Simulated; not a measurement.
# K2Co2S4, a composed functional: a self-consistent calculation at fixed positions

Program: an electronic-structure code (development build), plane waves with its own PAW datasets. The cell is a known structure type with other elements put in, at an estimated volume. It was generated, and needn't be a real material.

## Input

Lengths are in Å, energies in eV and positions fractional. Keys for the starting density, mixing and convergence are left out.

```yaml
crystal:
  lattice:
    - [4.5149982, 0.0, 0.0]
    - [0.0, 4.5149982, 0.0]
    - [0.0, 0.0, 8.83824693]
  atoms:
    - { symbol: K, position: [0.25, 0.25, 0.6975] }
    - { symbol: K, position: [0.75, 0.75, 0.3025] }
    - { symbol: Co, position: [0.25, 0.25, 0.0933] }
    - { symbol: Co, position: [0.75, 0.75, 0.9067] }
    - { symbol: S, position: [0.25, 0.25, 0.3488] }
    - { symbol: S, position: [0.75, 0.75, 0.6512] }
    - { symbol: S, position: [0.75, 0.25, 0.0] }
    - { symbol: S, position: [0.25, 0.75, 0.0] }
kpoints:
  mp_grid: { grid: [4, 4, 2], shift: [0.0, 0.0, 0.0] }
magnetization:
  spin_polarized: false
scf:
  occupations: { method: methfessel_paxton, width: 0.0977 }
  lower_state_search: "off"
hamiltonian:
  pseudopotentials: { kind: paw }
  xc: { exchange: r2scan, correlation: pbe }
basis:
  ecutwfc: 500
```

## Result

- Free energy: -16974.4661 eV per cell, -2121.8083 eV per atom (its zero depends on the PAW datasets)
- Energy extrapolated to zero smearing: -16974.4637 eV per cell
- Valence electrons: 76
- k-points at the start of the run: 12
- Spin: not polarised

Electrons near each atom are the smooth valence density's integral over a sphere (radii in Å: K 1.40, Co 1.39, S 1.32). The spheres may overlap, only waves up to 11 Å⁻¹ are summed, and the values aren't ionic charges.

| Atom | Electrons |
|---|---|
| K 1 | 7.86 |
| K 2 | 7.86 |
| Co 3 | 16.57 |
| Co 4 | 16.57 |
| S 5 | 5.21 |
| S 6 | 5.21 |
| S 7 | 5.34 |
| S 8 | 5.34 |

Long-wave Fourier components of the smooth valence density, as its integral over the cell times exp(-iG·r), in electrons:

| h k l | d, Å | Re | Im |
|---|---|---|---|
| 0 0 1 | 8.838 | 26.2 | 0.00 |
| 0 0 2 | 4.419 | 6.18 | 0.00 |
| 0 1 1 | 4.021 | -10.1 | 0.00 |
| 0 1 -1 | 4.021 | 10.1 | 0.00 |
| 1 0 1 | 4.021 | -10.1 | 0.00 |
| 1 0 -1 | 4.021 | 10.1 | 0.00 |
| 1 1 0 | 3.193 | -36.4 | 0.00 |
| 1 -1 0 | 3.193 | 36.4 | 0.00 |
| 0 1 2 | 3.158 | -24.7 | 0.00 |
| 0 1 -2 | 3.158 | 24.7 | 0.00 |
| 1 0 2 | 3.158 | -24.7 | 0.00 |
| 1 0 -2 | 3.158 | 24.7 | 0.00 |
| 1 1 1 | 3.003 | -9.43 | 0.00 |
| 1 1 -1 | 3.003 | -9.43 | 0.00 |

This state isn't known to be the ground state.
